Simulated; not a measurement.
# Si4Rh4Ce2Ti2Gd2, PBE: a self-consistent calculation at fixed positions

Program: an electronic-structure code (development build), plane waves with its own PAW datasets. The cell is a stack of two films. It was generated, and needn't be a real material.

## Input

Lengths are in Å, energies in eV and positions fractional. Keys for the starting density, mixing and convergence are left out.

```yaml
crystal:
  lattice:
    - [3.901486, -0.125379, -0.117292]
    - [-0.124974, 4.055576, -0.064258]
    - [-0.488306, -0.268382, 17.168762]
  atoms:
    - { symbol: Si, position: [0.838427, 0.844732, 0.190507] }
    - { symbol: Si, position: [0.353932, 0.335942, 0.339867] }
    - { symbol: Rh, position: [0.844249, 0.337603, 0.265323] }
    - { symbol: Rh, position: [0.326305, 0.825254, 0.259599] }
    - { symbol: Ce, position: [0.844571, 0.843416, 0.431143] }
    - { symbol: Ce, position: [0.355327, 0.33282, 0.10215] }
    - { symbol: Rh, position: [0.833668, 0.818607, 0.047506] }
    - { symbol: Rh, position: [0.331909, 0.321807, 0.477765] }
    - { symbol: Ti, position: [0.845678, 0.860945, 0.761748] }
    - { symbol: Ti, position: [0.337638, 0.349502, 0.761454] }
    - { symbol: Gd, position: [0.357244, 0.850258, 0.600572] }
    - { symbol: Gd, position: [0.849693, 0.349873, 0.925701] }
    - { symbol: Si, position: [0.339312, 0.85444, 0.870655] }
    - { symbol: Si, position: [0.849891, 0.367232, 0.64917] }
kpoints:
  mp_grid: { grid: [5, 5, 1], shift: [0.5, 0.0, 0.5] }
magnetization:
  spin_polarized: false
scf:
  occupations: { method: fermi_dirac }
  lower_state_search: "off"
hamiltonian:
  pseudopotentials: { kind: paw }
  xc: pbe
basis:
  ecutwfc: 420
```

## Result

- Free energy: -64965.3267 eV per cell, -4640.3805 eV per atom (its zero depends on the PAW datasets)
- Energy extrapolated to zero smearing: -64964.3140 eV per cell
- Valence electrons: 168
- k-points at the start of the run: 13
- Spin: not polarised

Electrons near each atom are the smooth valence density's integral over a sphere (radii in Å: Si 1.40, Rh 1.40, Ce 1.40, Ti 1.40, Gd 1.40). The spheres may overlap, only waves up to 11 Å⁻¹ are summed, and the values aren't ionic charges.

| Atom | Electrons |
|---|---|
| Si 1 | 4.13 |
| Si 2 | 3.96 |
| Rh 3 | 16.64 |
| Rh 4 | 16.66 |
| Ce 5 | 9.41 |
| Ce 6 | 9.38 |
| Rh 7 | 16.35 |
| Rh 8 | 16.42 |
| Ti 9 | 10.90 |
| Ti 10 | 10.90 |
| Gd 11 | 15.99 |
| Gd 12 | 15.95 |
| Si 13 | 3.38 |
| Si 14 | 3.37 |

Long-wave Fourier components of the smooth valence density, as its integral over the cell times exp(-iG·r), in electrons:

| h k l | d, Å | Re | Im |
|---|---|---|---|
| 0 0 1 | 17.139 | -1.49 | -11.5 |
| 0 0 2 | 8.569 | -5.66 | 0.02 |
| 0 0 3 | 5.713 | 0.81 | 7.05 |
| 0 0 4 | 4.285 | 31.8 | -9.01 |
| 0 1 0 | 4.048 | -0.22 | 0.03 |
| 0 1 -1 | 3.970 | -5.43 | -2.31 |
| 0 1 1 | 3.909 | -4.75 | 1.09 |
| 1 0 0 | 3.891 | 0.88 | -0.41 |
| 1 0 -1 | 3.844 | 16.4 | 30.8 |
| 1 0 1 | 3.746 | 19.7 | 26.3 |
| 0 1 -2 | 3.709 | -19.8 | 8.49 |
| 1 0 -2 | 3.625 | 12.5 | -7.62 |
| 0 1 2 | 3.612 | 16.8 | -14.1 |
| 1 0 2 | 3.465 | -11.3 | 14.4 |

This state isn't known to be the ground state.
